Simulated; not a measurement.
# O2H2Na2, PBE: a self-consistent calculation at fixed positions

Program: an electronic-structure code (development build), plane waves with its own PAW datasets. The cell matches entry 2310820 of the Crystallography Open Database, at 1.030 times its volume per atom.

## Input

Lengths are in Å, energies in eV and positions fractional. Keys for the starting density, mixing and convergence are left out.

```yaml
crystal:
  lattice:
    - [3.377766, 0.0, 0.0]
    - [0.0, 3.478745, 0.0]
    - [1.287984, 0.0, 5.77295]
  atoms:
    - { symbol: O, position: [0.164, 0.25, 0.236] }
    - { symbol: O, position: [0.836, 0.75, 0.764] }
    - { symbol: H, position: [0.073, 0.25, 0.389] }
    - { symbol: H, position: [0.927, 0.75, 0.611] }
    - { symbol: Na, position: [0.32, 0.25, 0.821] }
    - { symbol: Na, position: [0.68, 0.75, 0.179] }
kpoints:
  mp_grid: { grid: [6, 5, 3], shift: [0.0, 0.5, 0.0] }
magnetization:
  spin_polarized: false
scf:
  occupations: { method: methfessel_paxton, width: 0.0545 }
  lower_state_search: "off"
hamiltonian:
  pseudopotentials: { kind: paw }
  xc: pbe
basis:
  ecutwfc: 420
```

## Result

- Free energy: -4142.0317 eV per cell, -690.3386 eV per atom (its zero depends on the PAW datasets)
- Energy extrapolated to zero smearing: -4142.0317 eV per cell
- Valence electrons: 32
- k-points at the start of the run: 30
- Spin: not polarised

Electrons near each atom are the smooth valence density's integral over a sphere (radii in Å: O 0.95, H 0.66, Na 1.40). The spheres may overlap, only waves up to 11 Å⁻¹ are summed, and the values aren't ionic charges.

| Atom | Electrons |
|---|---|
| O 1 | 5.89 |
| O 2 | 5.89 |
| H 3 | 1.30 |
| H 4 | 1.30 |
| Na 5 | 8.35 |
| Na 6 | 8.35 |

Long-wave Fourier components of the smooth valence density, as its integral over the cell times exp(-iG·r), in electrons:

| h k l | d, Å | Re | Im |
|---|---|---|---|
| 0 0 1 | 5.773 | 6.80 | 0.00 |
| 1 0 0 | 3.297 | 0.15 | 0.00 |
| 1 0 1 | 3.176 | -0.15 | 0.00 |
| 0 1 1 | 2.980 | 2.18 | 0.00 |
| 0 1 -1 | 2.980 | -2.18 | 0.00 |
| 0 0 2 | 2.886 | -17.2 | 0.00 |
| 1 0 -1 | 2.627 | -5.44 | 0.00 |
| 1 0 2 | 2.452 | 7.26 | 0.00 |
| 1 1 0 | 2.393 | -17.7 | 0.00 |
| 1 -1 0 | 2.393 | 17.7 | 0.00 |
| 1 1 1 | 2.345 | -13.7 | 0.00 |
| 1 -1 1 | 2.345 | 13.7 | 0.00 |
| 0 1 2 | 2.221 | 8.54 | 0.00 |
| 0 1 -2 | 2.221 | -8.54 | 0.00 |

This state isn't known to be the ground state.
